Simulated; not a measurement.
# Si2Co2Cr2, a composed functional: a self-consistent calculation at fixed positions

Program: an electronic-structure code (development build), plane waves with its own PAW datasets. The cell is a known structure type with other elements put in, then strained and with its atoms displaced. It was generated, and needn't be a real material.

## Input

Lengths are in Å, energies in eV and positions fractional. Keys for the starting density, mixing and convergence are left out.

```yaml
crystal:
  lattice:
    - [4.074465, -0.020527, 0.006853]
    - [-2.05501, 3.512863, -0.013243]
    - [0.008616, -0.014252, 5.215895]
  atoms:
    - { symbol: Si, position: [0.304025, 0.648671, 0.746283] }
    - { symbol: Si, position: [0.687816, 0.290102, 0.260596] }
    - { symbol: Co, position: [0.329778, 0.684874, 0.273343] }
    - { symbol: Co, position: [0.692143, 0.386022, 0.779859] }
    - { symbol: Cr, position: [0.020035, 0.023876, 0.001872] }
    - { symbol: Cr, position: [0.011982, 0.00284, 0.476739] }
kpoints:
  mp_grid: { grid: [4, 4, 2], shift: [0, 0, 0] }
magnetization:
  spin_polarized: false
scf:
  occupations: { method: gaussian, width: 0.061 }
hamiltonian:
  pseudopotentials: { kind: paw }
  xc:
    exchange: pbe
    correlation: pbe
    exx: { coeff: 0.266, omega: 0.307 }
basis:
  ecutwfc: 420
```

## Result

The hybrid ran on the mesh above. Its free energy and density were then corrected to a 5×5×4 mesh, by adding the change that a PBE run showed between the two meshes.

- Free energy: -18270.4191 eV per cell, -3045.0698 eV per atom (its zero depends on the PAW datasets)
- Valence electrons: 70
- k-points at the start of the run: 20
- Spin: not polarised

Electrons near each atom are the smooth valence density's integral over a sphere (radii in Å: Si 1.40, Co 1.39, Cr 1.40). The spheres may overlap, only waves up to 11 Å⁻¹ are summed, and the values aren't ionic charges.

| Atom | Electrons |
|---|---|
| Si 1 | 3.75 |
| Si 2 | 3.89 |
| Co 3 | 17.28 |
| Co 4 | 17.16 |
| Cr 5 | 13.51 |
| Cr 6 | 13.58 |

Long-wave Fourier components of the smooth valence density, as its integral over the cell times exp(-iG·r), in electrons:

| h k l | d, Å | Re | Im |
|---|---|---|---|
| 0 0 1 | 5.216 | 0.50 | -2.01 |
| 1 -1 0 | 3.537 | 5.38 | -2.01 |
| 1 0 0 | 3.506 | 8.04 | -1.31 |
| 0 1 0 | 3.502 | 3.47 | 1.58 |
| 1 -1 1 | 2.935 | 20.4 | -0.72 |
| 1 -1 -1 | 2.920 | -19.4 | -5.06 |
| 0 1 -1 | 2.915 | -18.7 | 1.83 |
| 1 0 1 | 2.910 | -20.5 | 3.48 |
| 1 0 -1 | 2.910 | 20.7 | 3.10 |
| 0 1 1 | 2.900 | 16.6 | -10.6 |
| 0 0 2 | 2.608 | -7.07 | 10.0 |
| 1 -1 2 | 2.105 | 23.9 | -0.32 |
| 0 1 -2 | 2.097 | 24.3 | -1.69 |
| 1 -1 -2 | 2.094 | 21.3 | 2.14 |

This state isn't known to be the ground state.
